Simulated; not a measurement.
# O4Au2Rb2Sr4, r2SCAN: a self-consistent calculation at fixed positions

Program: an electronic-structure code (development build), plane waves with its own PAW datasets. The cell is a known structure type with other elements put in, at an estimated volume. It was generated, and needn't be a real material.

## Input

Lengths are in Å, energies in eV and positions fractional. Keys for the starting density, mixing and convergence are left out.

```yaml
crystal:
  lattice:
    - [10.581655, 0.0, 0.0]
    - [0.0, 5.958603, 0.0]
    - [0.0, 0.0, 4.355622]
  atoms:
    - { symbol: O, position: [0.6563, 0.2745, 0.5] }
    - { symbol: O, position: [0.3437, 0.7255, 0.5] }
    - { symbol: O, position: [0.1563, 0.2255, 0.0] }
    - { symbol: O, position: [0.8437, 0.7745, 0.0] }
    - { symbol: Au, position: [0.5, 0.5, 0.5] }
    - { symbol: Au, position: [0.0, 0.0, 0.0] }
    - { symbol: Rb, position: [0.5, 0.0, 0.0] }
    - { symbol: Rb, position: [0.0, 0.5, 0.5] }
    - { symbol: Sr, position: [0.73, 0.4211, 0.0] }
    - { symbol: Sr, position: [0.27, 0.5789, 0.0] }
    - { symbol: Sr, position: [0.23, 0.0789, 0.5] }
    - { symbol: Sr, position: [0.77, 0.9211, 0.5] }
kpoints:
  mp_grid: { grid: [2, 3, 4], shift: [0.5, 0.5, 0.5] }
magnetization:
  spin_polarized: false
scf:
  occupations: { method: cold, width: 0.0112 }
  lower_state_search: "off"
hamiltonian:
  pseudopotentials: { kind: paw }
  xc: r2scan
basis:
  ecutwfc: 500
```

## Result

- Free energy: -49383.6983 eV per cell, -4115.3082 eV per atom (its zero depends on the PAW datasets)
- Energy extrapolated to zero smearing: -49383.6983 eV per cell
- Valence electrons: 120
- k-points at the start of the run: 4
- Spin: not polarised

Electrons near each atom are the smooth valence density's integral over a sphere (radii in Å: O 0.95, Au 1.40, Rb 1.40, Sr 1.40). The spheres may overlap, only waves up to 11 Å⁻¹ are summed, and the values aren't ionic charges.

| Atom | Electrons |
|---|---|
| O 1 | 5.64 |
| O 2 | 5.64 |
| O 3 | 5.64 |
| O 4 | 5.64 |
| Au 5 | 17.86 |
| Au 6 | 17.86 |
| Rb 7 | 7.49 |
| Rb 8 | 7.49 |
| Sr 9 | 8.13 |
| Sr 10 | 8.13 |
| Sr 11 | 8.13 |
| Sr 12 | 8.13 |

Long-wave Fourier components of the smooth valence density, as its integral over the cell times exp(-iG·r), in electrons:

| h k l | d, Å | Re | Im |
|---|---|---|---|
| 2 0 0 | 5.291 | 8.62 | 0.00 |
| 1 1 0 | 5.192 | 24.3 | 0.00 |
| 1 -1 0 | 5.192 | 24.3 | 0.00 |
| 1 0 1 | 4.028 | 26.0 | 0.00 |
| 1 0 -1 | 4.028 | 26.0 | 0.00 |
| 2 1 0 | 3.956 | -21.6 | 0.00 |
| 2 -1 0 | 3.956 | 21.6 | 0.00 |
| 0 1 1 | 3.516 | 19.7 | 0.00 |
| 0 1 -1 | 3.516 | 19.7 | 0.00 |
| 1 1 1 | 3.337 | -6.18 | 0.00 |
| 1 1 -1 | 3.337 | -6.18 | 0.00 |
| 1 -1 1 | 3.337 | 6.18 | 0.00 |
| 1 -1 -1 | 3.337 | 6.18 | 0.00 |
| 3 1 0 | 3.035 | 6.40 | 0.00 |

This state isn't known to be the ground state.
